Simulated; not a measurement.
# I6Cs2Te, HSE06: a self-consistent calculation at fixed positions

Program: an electronic-structure code (development build), plane waves with its own PAW datasets. The cell is strained, with displaced atoms. It was generated, and needn't be a real material.

## Input

Lengths are in Å, energies in eV and positions fractional. Keys for the starting density, mixing and convergence are left out.

```yaml
crystal:
  lattice:
    - [-0.069765, 5.49645, 5.758577]
    - [5.970158, -0.252467, 5.941279]
    - [5.749394, 5.458388, -0.031703]
  atoms:
    - { symbol: I, position: [0.744728, 0.263716, 0.258184] }
    - { symbol: I, position: [0.260477, 0.746149, 0.247613] }
    - { symbol: I, position: [0.257714, 0.737547, 0.756951] }
    - { symbol: I, position: [0.761158, 0.266921, 0.7344] }
    - { symbol: I, position: [0.251416, 0.260253, 0.734175] }
    - { symbol: I, position: [0.750659, 0.767656, 0.241771] }
    - { symbol: Cs, position: [0.252735, 0.226696, 0.262165] }
    - { symbol: Cs, position: [0.746538, 0.753091, 0.739804] }
    - { symbol: Te, position: [0.999022, 0.993476, 0.022469] }
kpoints:
  mp_grid: { grid: [2, 2, 2], shift: [0, 0, 0] }
magnetization:
  spin_polarized: false
scf:
  occupations: { method: fermi_dirac }
hamiltonian:
  pseudopotentials: { kind: paw }
  xc: hse06
basis:
  ecutwfc: 420
```

## Result

The hybrid ran on the mesh above. Its free energy and density were then corrected to a 3×3×3 mesh, by adding the change that a PBE run showed between the two meshes.

- Free energy: -63448.3136 eV per cell, -7049.8126 eV per atom (its zero depends on the PAW datasets)
- Valence electrons: 136
- k-points at the start of the run: 8
- Spin: not polarised

Electrons near each atom are the smooth valence density's integral over a sphere (radii in Å: I 1.40, Cs 1.40, Te 1.40). The spheres may overlap, only waves up to 11 Å⁻¹ are summed, and the values aren't ionic charges.

| Atom | Electrons |
|---|---|
| I 1 | 15.07 |
| I 2 | 15.13 |
| I 3 | 15.07 |
| I 4 | 15.10 |
| I 5 | 15.09 |
| I 6 | 15.11 |
| Cs 7 | 6.68 |
| Cs 8 | 6.68 |
| Te 9 | 13.83 |

Long-wave Fourier components of the smooth valence density, as the integral over the cell of the density times exp(-iG·r), in electrons:

| h k l | d, Å | Re | Im |
|---|---|---|---|
| 0 1 0 | 6.932 | 11.4 | 0.52 |
| 1 0 0 | 6.648 | 12.4 | 0.04 |
| 0 0 1 | 6.590 | 10.7 | -1.84 |
| 1 1 1 | 6.532 | 14.6 | -1.24 |
| 0 1 1 | 5.888 | 29.7 | -0.49 |
| 1 1 0 | 5.861 | 29.5 | -0.98 |
| 1 0 1 | 5.596 | 29.2 | -1.00 |
| 1 2 1 | 4.205 | -4.18 | 2.54 |
| 1 -1 0 | 4.161 | -4.28 | 1.82 |
| 0 1 -1 | 4.123 | -4.20 | 10.4 |
| 1 0 -1 | 4.104 | -4.58 | -0.28 |
| 2 1 1 | 3.976 | -4.35 | 1.54 |
| 1 1 2 | 3.959 | -4.72 | 1.79 |
| 0 2 1 | 3.620 | 13.3 | -1.09 |

This state isn't known to be the ground state.
